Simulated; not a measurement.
# Mn2F5K2, a composed functional: a self-consistent calculation at fixed positions

Program: an electronic-structure code (development build), plane waves with its own PAW datasets. The cell is a crystal's, with a point defect. It was generated, and needn't be a real material.

## Input

Lengths are in Å, energies in eV and positions fractional. Keys for the starting density, mixing and convergence are left out.

```yaml
crystal:
  lattice:
    - [4.216321, -0.107816, -4.136196]
    - [-0.000613, 4.273693, 0.107203]
    - [4.369284, 0.106591, 4.28916]
  atoms:
    - { symbol: Mn, position: [0.000549, 0.513439, 0.507188] }
    - { symbol: Mn, position: [0.492464, 0.495856, 0.992472] }
    - { symbol: F, position: [0.246571, 0.506838, 0.749249] }
    - { symbol: F, position: [0.748966, 0.50654, 0.251905] }
    - { symbol: F, position: [0.992846, 0.984112, 0.495796] }
    - { symbol: F, position: [0.494085, 0.004531, 0.988255] }
    - { symbol: F, position: [0.741105, 0.490939, 0.742887] }
    - { symbol: K, position: [0.998792, 0.984931, 0.003353] }
    - { symbol: K, position: [0.494334, 0.008831, 0.50301] }
kpoints:
  mp_grid: { grid: [3, 4, 3], shift: [0.5, 0.0, 0.0] }
magnetization:
  spin_polarized: false
scf:
  occupations: { method: fermi_dirac }
  lower_state_search: "off"
hamiltonian:
  pseudopotentials: { kind: paw }
  xc: { exchange: b88, correlation: lda }
total_charge: -1
basis:
  ecutwfc: 420
```

## Result

- Free energy: -15081.5021 eV per cell, -1675.7225 eV per atom (its zero depends on the PAW datasets)
- Energy extrapolated to zero smearing: -15081.2813 eV per cell
- Valence electrons: 84
- k-points at the start of the run: 19
- Spin: not polarised

Electrons near each atom are the smooth valence density's integral over a sphere (radii in Å: Mn 1.40, F 0.96, K 1.40). The spheres may overlap, only waves up to 11 Å⁻¹ are summed, and the values aren't ionic charges.

| Atom | Electrons |
|---|---|
| Mn 1 | 14.37 |
| Mn 2 | 14.30 |
| F 3 | 6.73 |
| F 4 | 6.71 |
| F 5 | 6.73 |
| F 6 | 6.72 |
| F 7 | 6.74 |
| K 8 | 7.85 |
| K 9 | 7.85 |

Long-wave Fourier components of the smooth valence density, as its integral over the cell times exp(-iG·r), in electrons:

| h k l | d, Å | Re | Im |
|---|---|---|---|
| 0 0 1 | 6.119 | -0.43 | 8.04 |
| 1 0 0 | 5.902 | -0.26 | 5.65 |
| 1 0 1 | 4.291 | -18.0 | -2.21 |
| 0 1 0 | 4.270 | -18.1 | 1.59 |
| 1 0 -1 | 4.207 | -30.2 | -0.01 |
| 0 1 1 | 3.561 | 0.66 | -7.71 |
| 1 -1 0 | 3.521 | -0.07 | -8.21 |
| 0 1 -1 | 3.444 | -0.01 | 5.33 |
| 1 1 0 | 3.401 | 0.49 | -2.37 |
| 1 -1 -1 | 3.075 | 25.7 | 2.72 |
| 0 0 2 | 3.059 | 25.6 | 0.33 |
| 1 -1 1 | 3.029 | 14.7 | -0.05 |
| 1 1 1 | 3.024 | 14.5 | -0.10 |
| 2 0 0 | 2.951 | 24.9 | 1.31 |

This state isn't known to be the ground state.
